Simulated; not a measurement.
# H12B4, a composed functional: a self-consistent calculation at fixed positions

Program: an electronic-structure code (development build), plane waves with its own PAW datasets. The cell is strained, with displaced atoms. It was generated, and needn't be a real material.

## Input

Lengths are in Å, energies in eV and positions fractional. Keys for the starting density, mixing and convergence are left out.

```yaml
crystal:
  lattice:
    - [4.536248, -0.001684, 0.059595]
    - [-0.002486, 6.714646, -0.120621]
    - [-1.501931, -0.102287, 5.315566]
  atoms:
    - { symbol: H, position: [0.208671, 0.507822, 0.79565] }
    - { symbol: H, position: [0.307025, 0.997381, 0.68643] }
    - { symbol: H, position: [0.803896, 0.509102, 0.188288] }
    - { symbol: H, position: [0.702214, 0.99137, 0.308271] }
    - { symbol: H, position: [0.11568, 0.379491, 0.470426] }
    - { symbol: H, position: [0.38663, 0.874744, 0.024576] }
    - { symbol: H, position: [0.870434, 0.622961, 0.526431] }
    - { symbol: H, position: [0.620398, 0.129831, 0.98727] }
    - { symbol: H, position: [0.79412, 0.339256, 0.660736] }
    - { symbol: H, position: [0.698596, 0.862951, 0.823279] }
    - { symbol: H, position: [0.210945, 0.64361, 0.327605] }
    - { symbol: H, position: [0.310477, 0.14107, 0.173522] }
    - { symbol: B, position: [0.004603, 0.467803, 0.632284] }
    - { symbol: B, position: [0.476969, 0.954924, 0.844277] }
    - { symbol: B, position: [0.998842, 0.539465, 0.370598] }
    - { symbol: B, position: [0.509021, 0.043917, 0.147066] }
kpoints:
  mp_grid: { grid: [4, 3, 4], shift: [0.5, 0.0, 0.0] }
magnetization:
  spin_polarized: false
scf:
  occupations: { method: fermi_dirac }
  lower_state_search: "off"
hamiltonian:
  pseudopotentials: { kind: paw }
  xc: { exchange: { rpbe: 0.83, b88: 0.17 }, correlation: lda }
basis:
  ecutwfc: 420
```

## Result

- Free energy: -844.2932 eV per cell, -52.7683 eV per atom (its zero depends on the PAW datasets)
- Energy extrapolated to zero smearing: -844.2932 eV per cell
- Valence electrons: 24
- k-points at the start of the run: 24
- Spin: not polarised

Electrons near each atom are the smooth valence density's integral over a sphere (radii in Å: H 0.66, B 1.15). The spheres may overlap, only waves up to 11 Å⁻¹ are summed, and the values aren't ionic charges.

| Atom | Electrons |
|---|---|
| H 1 | 0.86 |
| H 2 | 0.94 |
| H 3 | 0.84 |
| H 4 | 0.85 |
| H 5 | 0.83 |
| H 6 | 0.80 |
| H 7 | 0.82 |
| H 8 | 0.78 |
| H 9 | 0.72 |
| H 10 | 0.81 |
| H 11 | 0.76 |
| H 12 | 0.85 |
| B 13 | 3.77 |
| B 14 | 3.62 |
| B 15 | 3.80 |
| B 16 | 3.70 |

Long-wave Fourier components of the smooth valence density, as its integral over the cell times exp(-iG·r), in electrons:

| h k l | d, Å | Re | Im |
|---|---|---|---|
| 0 1 0 | 6.711 | 0.01 | 0.20 |
| 0 0 1 | 5.332 | -0.58 | -0.02 |
| 1 0 0 | 4.381 | -0.21 | -0.14 |
| 0 1 -1 | 4.253 | 7.08 | -0.11 |
| 0 1 1 | 4.101 | 6.49 | -0.03 |
| 1 0 -1 | 3.921 | -7.23 | -0.01 |
| 1 -1 0 | 3.687 | -10.2 | -0.04 |
| 1 1 0 | 3.651 | -9.81 | 0.07 |
| 1 1 -1 | 3.412 | -1.49 | -0.21 |
| 1 -1 -1 | 3.359 | 1.93 | -0.07 |
| 0 2 0 | 3.356 | 8.27 | -0.23 |
| 1 0 1 | 3.022 | -5.17 | -0.02 |
| 0 2 -1 | 2.889 | 3.70 | -0.06 |
| 0 2 1 | 2.793 | -4.34 | -0.05 |

This state isn't known to be the ground state.
